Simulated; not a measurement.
# Zn9Bi2Cs3, a composed functional: a self-consistent calculation at fixed positions

Program: an electronic-structure code (development build), plane waves with its own PAW datasets. The cell is a known structure type with other elements put in, at an estimated volume. It was generated, and needn't be a real material.

## Input

Lengths are in Å, energies in eV and positions fractional. Keys for the starting density, mixing and convergence are left out.

```yaml
crystal:
  lattice:
    - [3.486176, 6.038232, 0.0]
    - [-3.486176, 6.038232, 0.0]
    - [0.0, 0.0, 8.542669]
  atoms:
    - { symbol: Zn, position: [0.163, 0.674, 0.655] }
    - { symbol: Zn, position: [0.163, 0.163, 0.655] }
    - { symbol: Zn, position: [0.674, 0.163, 0.655] }
    - { symbol: Zn, position: [0.837, 0.326, 0.345] }
    - { symbol: Zn, position: [0.326, 0.837, 0.345] }
    - { symbol: Zn, position: [0.837, 0.837, 0.345] }
    - { symbol: Zn, position: [0.5, 0.0, 0.0] }
    - { symbol: Zn, position: [0.5, 0.5, 0.0] }
    - { symbol: Zn, position: [0.0, 0.5, 0.0] }
    - { symbol: Bi, position: [0.6667, 0.6666, 0.18] }
    - { symbol: Bi, position: [0.3333, 0.3334, 0.82] }
    - { symbol: Cs, position: [0.6667, 0.6666, 0.685] }
    - { symbol: Cs, position: [0.3333, 0.3334, 0.315] }
    - { symbol: Cs, position: [0.0, 0.0, 0.0] }
kpoints:
  mp_grid: { grid: [3, 3, 2], shift: [0.0, 0.0, 0.5] }
magnetization:
  spin_polarized: false
scf:
  occupations: { method: fermi_dirac }
  lower_state_search: "off"
hamiltonian:
  pseudopotentials: { kind: paw }
  xc: { exchange: { pbe: 0.71, slater: 0.29 }, correlation: pbesol }
basis:
  ecutwfc: 420
```

## Result

- Free energy: -71069.3289 eV per cell, -5076.3806 eV per atom (its zero depends on the PAW datasets)
- Energy extrapolated to zero smearing: -71069.2016 eV per cell
- Valence electrons: 165
- k-points at the start of the run: 6
- Spin: not polarised

Electrons near each atom are the smooth valence density's integral over a sphere (radii in Å: Zn 1.40, Bi 1.40, Cs 1.40). The spheres may overlap, only waves up to 11 Å⁻¹ are summed, and the values aren't ionic charges.

| Atom | Electrons |
|---|---|
| Zn 1 | 11.10 |
| Zn 2 | 11.10 |
| Zn 3 | 11.10 |
| Zn 4 | 11.10 |
| Zn 5 | 11.10 |
| Zn 6 | 11.10 |
| Zn 7 | 11.29 |
| Zn 8 | 11.29 |
| Zn 9 | 11.29 |
| Bi 10 | 13.33 |
| Bi 11 | 13.33 |
| Cs 12 | 6.68 |
| Cs 13 | 6.68 |
| Cs 14 | 6.64 |

Long-wave Fourier components of the smooth valence density, as its integral over the cell times exp(-iG·r), in electrons:

| h k l | d, Å | Re | Im |
|---|---|---|---|
| 0 0 1 | 8.543 | 8.88 | 0.00 |
| 0 1 0 | 6.038 | -10.7 | 0.00 |
| 1 0 0 | 6.038 | -10.7 | 0.00 |
| 1 1 0 | 6.038 | -10.7 | 0.00 |
| 0 1 1 | 4.931 | 8.89 | 0.00 |
| 0 1 -1 | 4.931 | -36.8 | 0.00 |
| 1 0 1 | 4.931 | 8.90 | 0.00 |
| 1 0 -1 | 4.931 | -36.8 | 0.00 |
| 1 1 1 | 4.931 | -36.8 | 0.00 |
| 1 1 -1 | 4.931 | 8.90 | 0.00 |
| 0 0 2 | 4.271 | -7.54 | 0.00 |
| 0 1 2 | 3.487 | 2.66 | 0.00 |
| 0 1 -2 | 3.487 | -3.85 | 0.00 |
| 1 1 2 | 3.487 | -3.86 | 0.00 |

This state isn't known to be the ground state.
